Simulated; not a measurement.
# Ca2H2Zr2Se2Mo, PBE: a self-consistent calculation at fixed positions

Program: an electronic-structure code (development build), plane waves with its own PAW datasets. The cell is a stack of two films. It was generated, and needn't be a real material.

## Input

Lengths are in Å, energies in eV and positions fractional. Keys for the starting density, mixing and convergence are left out.

```yaml
crystal:
  lattice:
    - [3.632871, -0.004536, 0.037891]
    - [0.871452, -6.46548, -0.088432]
    - [0.077272, 0.105798, 7.130939]
  atoms:
    - { symbol: Ca, position: [0.664734, 0.028933, 0.373993] }
    - { symbol: Ca, position: [0.185522, 0.722742, 0.131736] }
    - { symbol: H, position: [0.752793, 0.8472, 0.150139] }
    - { symbol: H, position: [0.112034, 0.907413, 0.392221] }
    - { symbol: Zr, position: [0.570697, 0.559551, 0.403377] }
    - { symbol: Zr, position: [0.132825, 0.204101, 0.160103] }
    - { symbol: Se, position: [0.996107, 0.710247, 0.748805] }
    - { symbol: Mo, position: [0.554297, 0.534309, 0.900775] }
    - { symbol: Se, position: [0.258788, 0.234813, 0.776276] }
kpoints:
  mp_grid: { grid: [5, 3, 3], shift: [0.0, 0.5, 0.0] }
magnetization:
  spin_polarized: false
scf:
  occupations: { method: fermi_dirac }
  lower_state_search: "off"
hamiltonian:
  pseudopotentials: { kind: paw }
  xc: pbe
basis:
  ecutwfc: 420
```

## Result

- Free energy: -27921.3712 eV per cell, -3102.3746 eV per atom (its zero depends on the PAW datasets)
- Energy extrapolated to zero smearing: -27921.2363 eV per cell
- Valence electrons: 92
- k-points at the start of the run: 23
- Spin: not polarised

Electrons near each atom are the smooth valence density's integral over a sphere (radii in Å: Ca 1.40, H 0.66, Zr 1.40, Se 1.40, Mo 1.40). The spheres may overlap, only waves up to 11 Å⁻¹ are summed, and the values aren't ionic charges.

| Atom | Electrons |
|---|---|
| Ca 1 | 9.04 |
| Ca 2 | 9.35 |
| H 3 | 0.72 |
| H 4 | 0.71 |
| Zr 5 | 9.92 |
| Zr 6 | 10.06 |
| Se 7 | 15.27 |
| Mo 8 | 12.87 |
| Se 9 | 14.98 |

Long-wave Fourier components of the smooth valence density, as its integral over the cell times exp(-iG·r), in electrons:

| h k l | d, Å | Re | Im |
|---|---|---|---|
| 0 0 1 | 7.127 | 9.16 | 7.85 |
| 0 1 0 | 6.462 | -12.3 | 4.37 |
| 0 1 -1 | 4.860 | -5.85 | 9.53 |
| 0 1 1 | 4.718 | -7.75 | -12.1 |
| 1 0 0 | 3.599 | 1.12 | -11.0 |
| 0 0 2 | 3.564 | -22.1 | 12.6 |
| 1 1 0 | 3.342 | -3.23 | 5.37 |
| 1 0 1 | 3.245 | 10.4 | -5.01 |
| 0 2 0 | 3.231 | -14.4 | -21.4 |
| 1 0 -1 | 3.181 | -3.24 | -16.6 |
| 0 1 -2 | 3.161 | -5.21 | 10.1 |
| 0 1 2 | 3.082 | -1.69 | -3.93 |
| 1 1 1 | 3.035 | -5.58 | -15.6 |
| 1 1 -1 | 3.017 | 10.3 | 7.68 |

This state isn't known to be the ground state.
